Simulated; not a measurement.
# NiFe, PBE: a self-consistent calculation at fixed positions

Program: an electronic-structure code (development build), plane waves with its own PAW datasets. The cell is a known structure type with other elements put in, at an estimated volume. It was generated, and needn't be a real material.

## Input

Lengths are in Å, energies in eV and positions fractional. Keys for the starting density, mixing and convergence are left out.

```yaml
crystal:
  lattice:
    - [2.89684622, 0.0, 0.0]
    - [0.0, 2.89684622, 0.0]
    - [0.0, 0.0, 2.89684622]
  atoms:
    - { symbol: Ni, position: [0.0, 0.0, 0.0], spin: 1.99, spin_axis: [0.0, 0.0, 1.0] }
    - { symbol: Fe, position: [0.5, 0.5, 0.5], spin: 3.98, spin_axis: [0.86603, 0.0, -0.5] }
kpoints:
  mp_grid: { grid: [6, 6, 6], shift: [0.0, 0.0, 0.0] }
magnetization:
  noncollinear: true
  spin_orbit: false
scf:
  occupations: { method: fermi_dirac }
hamiltonian:
  pseudopotentials: { kind: paw }
  xc: pbe
basis:
  ecutwfc: 420
```

## Result

The moments were held by a constraint that the input above leaves out: spin_locking {"lock_directions": true}.

- Free energy: -10319.8427 eV per cell, -5159.9213 eV per atom (its zero depends on the PAW datasets)
- Energy extrapolated to zero smearing: -10319.7787 eV per cell
- Valence electrons: 34
- k-points at the start of the run: 20
- Spin: spinor wavefunctions
- Total spin moment of the cell: about (2.5, 0.0, -1.5) μB

Electrons near each atom are the smooth valence density's integral over a sphere (radii in Å: Ni 1.38, Fe 1.40). The spheres may overlap, only waves up to 11 Å⁻¹ are summed, and the values aren't ionic charges. The spin moments are the program's own, under a smooth weight round each atom that overlaps its neighbours', so an atom can show some of a neighbour's spin and they needn't add up to the total.

| Atom | Electrons | Spin moment (x, y, z), μB |
|---|---|---|
| Ni 1 | 17.72 | 0.06, 0.00, -0.03 |
| Fe 2 | 15.55 | 2.41, 0.00, -1.39 |

Long-wave Fourier components of the smooth valence density, as the integral over the cell of the density times exp(-iG·r), in electrons:

| h k l | d, Å | Re | Im |
|---|---|---|---|
| 0 0 1 | 2.897 | 2.23 | 0.00 |
| 0 1 0 | 2.897 | 2.23 | 0.00 |
| 1 0 0 | 2.897 | 2.23 | 0.00 |
| 0 1 1 | 2.048 | 19.2 | 0.00 |
| 0 1 -1 | 2.048 | 19.2 | 0.00 |
| 1 0 1 | 2.048 | 19.2 | 0.00 |
| 1 0 -1 | 2.048 | 19.2 | 0.00 |
| 1 1 0 | 2.048 | 19.2 | 0.00 |
| 1 -1 0 | 2.048 | 19.2 | 0.00 |
| 1 1 1 | 1.673 | 1.93 | 0.00 |
| 1 1 -1 | 1.673 | 1.93 | 0.00 |
| 1 -1 1 | 1.673 | 1.93 | 0.00 |
| 1 -1 -1 | 1.673 | 1.93 | 0.00 |
| 0 0 2 | 1.448 | 13.1 | 0.00 |
